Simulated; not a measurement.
# Li4Cl3K, a composed functional: a self-consistent calculation at fixed positions

Program: an electronic-structure code (development build), plane waves with its own PAW datasets. The cell is a crystal's, with a point defect. It was generated, and needn't be a real material.

## Input

Lengths are in Å, energies in eV and positions fractional. Keys for the starting density, mixing and convergence are left out.

```yaml
crystal:
  lattice:
    - [3.770586, -0.006565, -0.000102]
    - [-0.011257, 6.484738, -0.015942]
    - [-0.056631, -0.01555, 6.338195]
  atoms:
    - { symbol: Li, position: [0.128408, 0.502423, 0.453412] }
    - { symbol: Li, position: [0.63399, 0.002761, 0.453876] }
    - { symbol: Li, position: [0.121152, 0.49775, 0.955965] }
    - { symbol: Li, position: [0.639589, 0.000518, 0.952286] }
    - { symbol: Cl, position: [0.129775, 0.169944, 0.716711] }
    - { symbol: Cl, position: [0.638827, 0.664821, 0.70773] }
    - { symbol: Cl, position: [0.139353, 0.836412, 0.208897] }
    - { symbol: K, position: [0.618293, 0.331323, 0.207974] }
kpoints:
  mp_grid: { grid: [5, 3, 3], shift: [0.0, 0.0, 0.5] }
magnetization:
  spin_polarized: false
scf:
  occupations: { method: fermi_dirac }
  lower_state_search: "off"
hamiltonian:
  pseudopotentials: { kind: paw }
  xc: { exchange: rpw86, correlation: lyp }
basis:
  ecutwfc: 420
```

## Result

- Free energy: -5677.7508 eV per cell, -709.7189 eV per atom (its zero depends on the PAW datasets)
- Energy extrapolated to zero smearing: -5677.7393 eV per cell
- Valence electrons: 42
- k-points at the start of the run: 23
- Spin: not polarised

Electrons near each atom are the smooth valence density's integral over a sphere (radii in Å: Li 1.40, Cl 1.28, K 1.40). The spheres may overlap, only waves up to 11 Å⁻¹ are summed, and the values aren't ionic charges.

| Atom | Electrons |
|---|---|
| Li 1 | 2.60 |
| Li 2 | 2.52 |
| Li 3 | 2.61 |
| Li 4 | 2.54 |
| Cl 5 | 6.22 |
| Cl 6 | 6.22 |
| Cl 7 | 6.22 |
| K 8 | 8.01 |

Long-wave Fourier components of the smooth valence density, as its integral over the cell times exp(-iG·r), in electrons:

| h k l | d, Å | Re | Im |
|---|---|---|---|
| 0 1 0 | 6.485 | -0.83 | -1.68 |
| 0 0 1 | 6.338 | 0.71 | -1.53 |
| 0 1 -1 | 4.544 | 1.16 | -1.18 |
| 0 1 1 | 4.521 | -1.19 | -0.10 |
| 1 0 0 | 3.770 | -0.91 | 0.80 |
| 1 -1 0 | 3.264 | 0.03 | -1.73 |
| 1 1 0 | 3.255 | 1.27 | 0.32 |
| 1 0 -1 | 3.253 | -0.45 | -1.42 |
| 0 2 0 | 3.242 | -1.07 | 1.26 |
| 1 0 1 | 3.228 | 0.18 | 1.52 |
| 0 0 2 | 3.169 | -8.52 | -3.97 |
| 1 -1 -1 | 2.908 | 6.80 | -10.9 |
| 1 1 -1 | 2.907 | -5.76 | 11.6 |
| 1 -1 1 | 2.896 | -10.9 | 6.29 |

This state isn't known to be the ground state.
